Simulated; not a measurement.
# Cs2Y2Zn2Te6, a composed functional: a self-consistent calculation at fixed positions

Program: an electronic-structure code (development build), plane waves with its own PAW datasets. The cell is a slab in vacuum. It was generated, and needn't be a real material.

## Input

Lengths are in Å, energies in eV and positions fractional. Keys for the starting density, mixing and convergence are left out.

```yaml
crystal:
  lattice:
    - [4.434039, 0.0, 0.0]
    - [2.259755, 8.446173, 0.0]
    - [0.0, 0.0, 28.3934325]
  atoms:
    - { symbol: Cs, position: [0.789864, 0.486125, 0.61468223] }
    - { symbol: Cs, position: [0.276895, 0.500615, 0.4063075] }
    - { symbol: "Y", position: [0.013487, 0.002761, 0.299365] }
    - { symbol: "Y", position: [0.074215, 0.984135, 0.50852414] }
    - { symbol: Zn, position: [0.422796, 0.105471, 0.61961899] }
    - { symbol: Zn, position: [0.631399, 0.922742, 0.41387162] }
    - { symbol: Te, position: [0.366186, 0.279391, 0.700635] }
    - { symbol: Te, position: [0.703924, 0.722548, 0.48437411] }
    - { symbol: Te, position: [0.641563, 0.722407, 0.33321658] }
    - { symbol: Te, position: [0.384806, 0.244767, 0.53030313] }
    - { symbol: Te, position: [0.085219, 0.873101, 0.61153167] }
    - { symbol: Te, position: [0.964132, 0.103712, 0.40422118] }
kpoints:
  mp_grid: { grid: [4, 2, 1], shift: [0.5, 0.0, 0.0] }
magnetization:
  spin_polarized: false
scf:
  occupations: { method: fermi_dirac, width: 0.0623 }
  lower_state_search: "off"
hamiltonian:
  pseudopotentials: { kind: paw }
  xc: { exchange: { rpw86: 0.64, pbe: 0.36 }, correlation: vwn5 }
efield:
  axis: 3
  dipole_correction: true
  amplitude: 0.068
basis:
  ecutwfc: 420
```

## Result

- Free energy: -68564.8038 eV per cell, -5713.7337 eV per atom (its zero depends on the PAW datasets)
- Energy extrapolated to zero smearing: -68564.7493 eV per cell
- Valence electrons: 160
- k-points at the start of the run: 4
- Spin: not polarised

Electrons near each atom are the smooth valence density's integral over a sphere (radii in Å: Cs 1.40, Y 1.40, Zn 1.40, Te 1.40). The spheres may overlap, only waves up to 11 Å⁻¹ are summed, and the values aren't ionic charges.

| Atom | Electrons |
|---|---|
| Cs 1 | 6.70 |
| Cs 2 | 6.71 |
| Y 3 | 8.65 |
| Y 4 | 8.77 |
| Zn 5 | 11.02 |
| Zn 6 | 11.29 |
| Te 7 | 13.97 |
| Te 8 | 14.22 |
| Te 9 | 14.14 |
| Te 10 | 14.21 |
| Te 11 | 14.12 |
| Te 12 | 14.28 |

Long-wave Fourier components of the smooth valence density, as its integral over the cell times exp(-iG·r), in electrons:

| h k l | d, Å | Re | Im |
|---|---|---|---|
| 0 0 1 | 28.393 | -117 | -2.73 |
| 0 0 2 | 14.197 | 30.0 | 3.91 |
| 0 0 3 | 9.464 | 23.0 | -3.09 |
| 0 1 0 | 8.446 | 37.8 | 0.08 |
| 0 1 1 | 8.096 | -2.52 | -11.7 |
| 0 1 -1 | 8.096 | -55.5 | 4.78 |
| 0 1 2 | 7.259 | -11.9 | 10.6 |
| 0 1 -2 | 7.259 | 32.7 | 2.18 |
| 0 0 4 | 7.098 | -20.0 | 1.66 |
| 0 1 3 | 6.302 | 1.46 | 4.17 |
| 0 1 -3 | 6.302 | 7.12 | -5.33 |
| 0 0 5 | 5.679 | -0.56 | -2.39 |
| 0 1 4 | 5.434 | 2.51 | -9.68 |
| 0 1 -4 | 5.434 | -23.9 | -3.18 |

This state isn't known to be the ground state.
